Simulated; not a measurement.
# Pb2Cs2S6Zn2, r2SCAN: a self-consistent calculation at fixed positions

Program: an electronic-structure code (development build), plane waves with its own PAW datasets. The cell is a known structure type with other elements put in, then strained and with its atoms displaced. It was generated, and needn't be a real material.

## Input

Lengths are in Å, energies in eV and positions fractional. Keys for the starting density, mixing and convergence are left out.

```yaml
crystal:
  lattice:
    - [4.043963, -0.027374, 0.001724]
    - [2.074871, -7.896002, 0.030963]
    - [-0.004561, 0.041213, -10.71094]
  atoms:
    - { symbol: Pb, position: [0.993682, 0.001813, 0.001203] }
    - { symbol: Pb, position: [0.991196, 0.004451, 0.50328] }
    - { symbol: Cs, position: [0.743072, 0.521446, 0.74757] }
    - { symbol: Cs, position: [0.260113, 0.481687, 0.245629] }
    - { symbol: S, position: [0.381207, 0.234571, 0.945131] }
    - { symbol: S, position: [0.628543, 0.767785, 0.442177] }
    - { symbol: S, position: [0.609457, 0.764803, 0.055728] }
    - { symbol: S, position: [0.384126, 0.233523, 0.555482] }
    - { symbol: S, position: [0.060382, 0.888241, 0.749364] }
    - { symbol: S, position: [0.958815, 0.108559, 0.254118] }
    - { symbol: Zn, position: [0.467227, 0.078926, 0.74991] }
    - { symbol: Zn, position: [0.536903, 0.923778, 0.253273] }
kpoints:
  mp_grid: { grid: [5, 3, 2], shift: [0.0, 0.0, 0.0] }
magnetization:
  spin_polarized: false
scf:
  occupations: { method: fermi_dirac }
  lower_state_search: "off"
hamiltonian:
  pseudopotentials: { kind: paw }
  xc: r2scan
basis:
  ecutwfc: 500
```

## Result

- Free energy: -47309.8942 eV per cell, -3942.4912 eV per atom (its zero depends on the PAW datasets)
- Energy extrapolated to zero smearing: -47309.8334 eV per cell
- Valence electrons: 106
- k-points at the start of the run: 16
- Spin: not polarised

Electrons near each atom are the smooth valence density's integral over a sphere (radii in Å: Pb 1.40, Cs 1.40, S 1.32, Zn 1.40). The spheres may overlap, only waves up to 11 Å⁻¹ are summed, and the values aren't ionic charges.

| Atom | Electrons |
|---|---|
| Pb 1 | 11.88 |
| Pb 2 | 11.90 |
| Cs 3 | 6.68 |
| Cs 4 | 6.68 |
| S 5 | 5.26 |
| S 6 | 5.26 |
| S 7 | 5.25 |
| S 8 | 5.27 |
| S 9 | 5.30 |
| S 10 | 5.31 |
| Zn 11 | 11.19 |
| Zn 12 | 11.23 |

Long-wave Fourier components of the smooth valence density, as its integral over the cell times exp(-iG·r), in electrons:

| h k l | d, Å | Re | Im |
|---|---|---|---|
| 0 0 1 | 10.711 | -0.27 | 0.06 |
| 0 1 0 | 7.882 | 40.5 | -0.41 |
| 0 1 -1 | 6.371 | -9.52 | 0.14 |
| 0 1 1 | 6.325 | 8.48 | 0.14 |
| 0 0 2 | 5.355 | -5.83 | -0.44 |
| 0 1 -2 | 4.445 | 7.90 | -0.92 |
| 0 1 2 | 4.414 | 7.51 | -0.09 |
| 0 2 0 | 3.941 | 24.6 | -1.02 |
| 1 1 0 | 3.930 | -4.62 | 0.65 |
| 1 0 0 | 3.904 | -4.42 | 0.74 |
| 0 2 -1 | 3.708 | -11.6 | 0.44 |
| 1 1 -1 | 3.692 | 2.73 | -0.37 |
| 0 2 1 | 3.689 | 11.3 | -0.07 |
| 1 1 1 | 3.686 | -2.01 | 0.14 |

This state isn't known to be the ground state.
